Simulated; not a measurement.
# Sb2Tl2Br2Se4, r2SCAN: a self-consistent calculation at fixed positions

Program: an electronic-structure code (development build), plane waves with its own PAW datasets. The cell is a known structure type with other elements put in, at an estimated volume. It was generated, and needn't be a real material.

## Input

Lengths are in Å, energies in eV and positions fractional. Keys for the starting density, mixing and convergence are left out.

```yaml
crystal:
  lattice:
    - [0.0, 4.047826, 0.0]
    - [6.661253, -2.023913, 0.0]
    - [0.192712, 0.0, -9.946253]
  atoms:
    - { symbol: Sb, position: [0.28673, 0.57346, 0.31185] }
    - { symbol: Sb, position: [0.71327, 0.42654, 0.68815] }
    - { symbol: Tl, position: [0.0, 0.0, 0.0] }
    - { symbol: Tl, position: [0.0, 0.0, 0.5] }
    - { symbol: Br, position: [0.36487, 0.72974, 0.92411] }
    - { symbol: Br, position: [0.63513, 0.27026, 0.07589] }
    - { symbol: Se, position: [0.35424, 0.70848, 0.54971] }
    - { symbol: Se, position: [0.64576, 0.29152, 0.45029] }
    - { symbol: Se, position: [0.91539, 0.83078, 0.25877] }
    - { symbol: Se, position: [0.08461, 0.16922, 0.74123] }
kpoints:
  mp_grid: { grid: [5, 3, 2], shift: [0.0, 0.0, 0.5] }
magnetization:
  spin_polarized: false
scf:
  occupations: { method: cold, width: 0.0684 }
  lower_state_search: "off"
hamiltonian:
  pseudopotentials: { kind: paw }
  xc: r2scan
basis:
  ecutwfc: 500
```

## Result

- Free energy: -63416.3237 eV per cell, -6341.6324 eV per atom (its zero depends on the PAW datasets)
- Energy extrapolated to zero smearing: -63416.3261 eV per cell
- Valence electrons: 134
- k-points at the start of the run: 15
- Spin: not polarised

Electrons near each atom are the smooth valence density's integral over a sphere (radii in Å: Sb 1.40, Tl 1.40, Br 1.40, Se 1.40). The spheres may overlap, only waves up to 11 Å⁻¹ are summed, and the values aren't ionic charges.

| Atom | Electrons |
|---|---|
| Sb 1 | 12.97 |
| Sb 2 | 12.97 |
| Tl 3 | 11.28 |
| Tl 4 | 11.36 |
| Br 5 | 6.09 |
| Br 6 | 6.09 |
| Se 7 | 15.11 |
| Se 8 | 15.11 |
| Se 9 | 15.10 |
| Se 10 | 15.10 |

Long-wave Fourier components of the smooth valence density, as its integral over the cell times exp(-iG·r), in electrons:

| h k l | d, Å | Re | Im |
|---|---|---|---|
| 0 0 1 | 9.946 | -30.0 | 0.00 |
| 0 1 0 | 6.660 | 4.04 | 0.00 |
| 0 1 1 | 5.584 | 34.7 | 0.00 |
| 0 1 -1 | 5.485 | -8.02 | 0.00 |
| 0 0 2 | 4.973 | 4.12 | 0.00 |
| 0 1 2 | 4.022 | 11.4 | 0.00 |
| 0 1 -2 | 3.948 | 14.6 | 0.00 |
| 1 0 0 | 3.873 | 13.3 | 0.00 |
| 1 -1 0 | 3.873 | 13.3 | 0.00 |
| 1 0 1 | 3.616 | 12.7 | 0.00 |
| 1 -1 -1 | 3.616 | 12.7 | 0.00 |
| 1 0 -1 | 3.602 | 7.41 | 0.00 |
| 1 -1 1 | 3.602 | 7.41 | 0.00 |
| 0 2 0 | 3.330 | -12.1 | 0.00 |

This state isn't known to be the ground state.
